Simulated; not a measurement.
# Ca2In4P4, a composed functional: a self-consistent calculation at fixed positions

Program: an electronic-structure code (development build), plane waves with its own PAW datasets. The cell is strained, with displaced atoms. It was generated, and needn't be a real material.

## Input

Lengths are in Å, energies in eV and positions fractional. Keys for the starting density, mixing and convergence are left out.

```yaml
crystal:
  lattice:
    - [2.133786, 3.641304, -0.035481]
    - [-2.110879, 3.628079, 0.007801]
    - [-0.187332, -0.06917, 17.431681]
  atoms:
    - { symbol: Ca, position: [0.020944, 0.004368, 0.504266] }
    - { symbol: Ca, position: [0.995948, 0.002707, 0.000497] }
    - { symbol: In, position: [0.663341, 0.652291, 0.33244] }
    - { symbol: In, position: [0.348973, 0.324142, 0.832247] }
    - { symbol: In, position: [0.649382, 0.683096, 0.17265] }
    - { symbol: In, position: [0.348137, 0.328185, 0.663391] }
    - { symbol: P, position: [0.339088, 0.351763, 0.39959] }
    - { symbol: P, position: [0.657581, 0.660039, 0.895397] }
    - { symbol: P, position: [0.365409, 0.304708, 0.099932] }
    - { symbol: P, position: [0.660247, 0.677645, 0.598406] }
kpoints:
  mp_grid: { grid: [3, 3, 1], shift: [0, 0, 0] }
magnetization:
  spin_polarized: false
scf:
  occupations: { method: fermi_dirac }
hamiltonian:
  pseudopotentials: { kind: paw }
  xc: { exchange: pbe, correlation: pbe, exx: { coeff: 0.275 } }
basis:
  ecutwfc: 420
```

## Result

The hybrid ran on the mesh above. Its free energy and density were then corrected to a 5×5×1 mesh, by adding the change that a PBE run showed between the two meshes.

- Free energy: -29073.1630 eV per cell, -2907.3163 eV per atom (its zero depends on the PAW datasets)
- Valence electrons: 92
- k-points at the start of the run: 5
- Spin: not polarised

Electrons near each atom are the smooth valence density's integral over a sphere (radii in Å: Ca 1.40, In 1.40, P 1.39). The spheres may overlap, only waves up to 11 Å⁻¹ are summed, and the values aren't ionic charges.

| Atom | Electrons |
|---|---|
| Ca 1 | 8.38 |
| Ca 2 | 8.35 |
| In 3 | 11.40 |
| In 4 | 11.39 |
| In 5 | 11.38 |
| In 6 | 11.38 |
| P 7 | 4.47 |
| P 8 | 4.49 |
| P 9 | 4.47 |
| P 10 | 4.52 |

Long-wave Fourier components of the smooth valence density, as the integral over the cell of the density times exp(-iG·r), in electrons:

| h k l | d, Å | Re | Im |
|---|---|---|---|
| 0 0 1 | 17.428 | -0.76 | -0.07 |
| 0 0 2 | 8.714 | -1.12 | -0.34 |
| 0 0 3 | 5.809 | -0.34 | 2.29 |
| 0 0 4 | 4.357 | -14.2 | -1.34 |
| 1 0 0 | 3.675 | -13.3 | -0.15 |
| 0 1 0 | 3.655 | -9.00 | -0.68 |
| 1 1 0 | 3.635 | -7.84 | -0.89 |
| 1 0 -1 | 3.612 | -20.2 | 0.89 |
| 0 1 1 | 3.588 | 22.5 | 0.52 |
| 1 0 1 | 3.580 | 19.6 | 0.97 |
| 0 1 -1 | 3.567 | -19.7 | -0.76 |
| 1 1 -1 | 3.563 | 21.2 | 1.05 |
| 1 1 1 | 3.553 | -21.5 | 1.05 |
| 0 0 5 | 3.486 | 2.13 | -0.71 |

This state isn't known to be the ground state.
